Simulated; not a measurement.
# LaO6C3H3, r2SCAN: a self-consistent calculation at fixed positions

Program: an electronic-structure code (development build), plane waves with its own PAW datasets. The cell is a known structure type with other elements put in, at an estimated volume. It was generated, and needn't be a real material.

## Input

Lengths are in Å, energies in eV and positions fractional. Keys for the starting density, mixing and convergence are left out.

```yaml
crystal:
  lattice:
    - [5.249309, 3.030687, 1.331871]
    - [-5.249309, 3.030687, 1.331871]
    - [0.0, -6.061385, 1.331871]
  atoms:
    - { symbol: La, position: [0.06803, 0.06803, 0.06803] }
    - { symbol: O, position: [0.1817, 0.1818, 0.785] }
    - { symbol: O, position: [0.785, 0.1817, 0.1818] }
    - { symbol: O, position: [0.1818, 0.785, 0.1817] }
    - { symbol: O, position: [0.4791, 0.4792, 0.7302] }
    - { symbol: O, position: [0.7302, 0.4791, 0.4792] }
    - { symbol: O, position: [0.4792, 0.7302, 0.4791] }
    - { symbol: C, position: [0.4575, 0.4574, 0.9191] }
    - { symbol: C, position: [0.9191, 0.4575, 0.4574] }
    - { symbol: C, position: [0.4574, 0.9191, 0.4575] }
    - { symbol: H, position: [0.693896, 0.693796, 0.213875] }
    - { symbol: H, position: [0.213875, 0.693896, 0.693796] }
    - { symbol: H, position: [0.693796, 0.213875, 0.693896] }
kpoints:
  mp_grid: { grid: [5, 5, 5], shift: [0.5, 0.5, 0.5] }
magnetization:
  spin_polarized: false
scf:
  occupations: { method: fermi_dirac }
  lower_state_search: "off"
hamiltonian:
  pseudopotentials: { kind: paw }
  xc: r2scan
basis:
  ecutwfc: 500
```

## Result

- Free energy: -10483.2551 eV per cell, -806.4042 eV per atom (its zero depends on the PAW datasets)
- Energy extrapolated to zero smearing: -10483.2551 eV per cell
- Valence electrons: 62
- k-points at the start of the run: 23
- Spin: not polarised

Electrons near each atom are the smooth valence density's integral over a sphere (radii in Å: La 1.40, O 0.95, C 1.06, H 0.66). The spheres may overlap, only waves up to 11 Å⁻¹ are summed, and the values aren't ionic charges.

| Atom | Electrons |
|---|---|
| La 1 | 8.20 |
| O 2 | 6.01 |
| O 3 | 6.01 |
| O 4 | 6.01 |
| O 5 | 5.99 |
| O 6 | 5.99 |
| O 7 | 5.99 |
| C 8 | 5.48 |
| C 9 | 5.48 |
| C 10 | 5.48 |
| H 11 | 0.90 |
| H 12 | 0.90 |
| H 13 | 0.90 |

Long-wave Fourier components of the smooth valence density, as its integral over the cell times exp(-iG·r), in electrons:

| h k l | d, Å | Re | Im |
|---|---|---|---|
| 1 0 -1 | 5.249 | 5.88 | 0.00 |
| 0 1 -1 | 5.249 | 5.88 | 0.00 |
| 1 -1 0 | 5.249 | 5.88 | 0.00 |
| 0 0 1 | 3.658 | -3.37 | -2.18 |
| 0 1 0 | 3.658 | -3.37 | -2.18 |
| 1 0 0 | 3.658 | -3.37 | -2.18 |
| 1 -2 1 | 3.031 | -9.44 | -0.83 |
| 2 -1 -1 | 3.031 | -9.44 | 0.83 |
| 1 1 -2 | 3.031 | -9.44 | -0.83 |
| 1 -1 1 | 3.001 | 7.56 | 13.7 |
| 1 -1 -1 | 3.001 | 7.56 | -13.7 |
| 1 1 -1 | 3.001 | 7.56 | 13.7 |
| 2 0 -2 | 2.625 | 12.1 | -0.01 |
| 0 2 -2 | 2.625 | 12.1 | 0.01 |

This state isn't known to be the ground state.
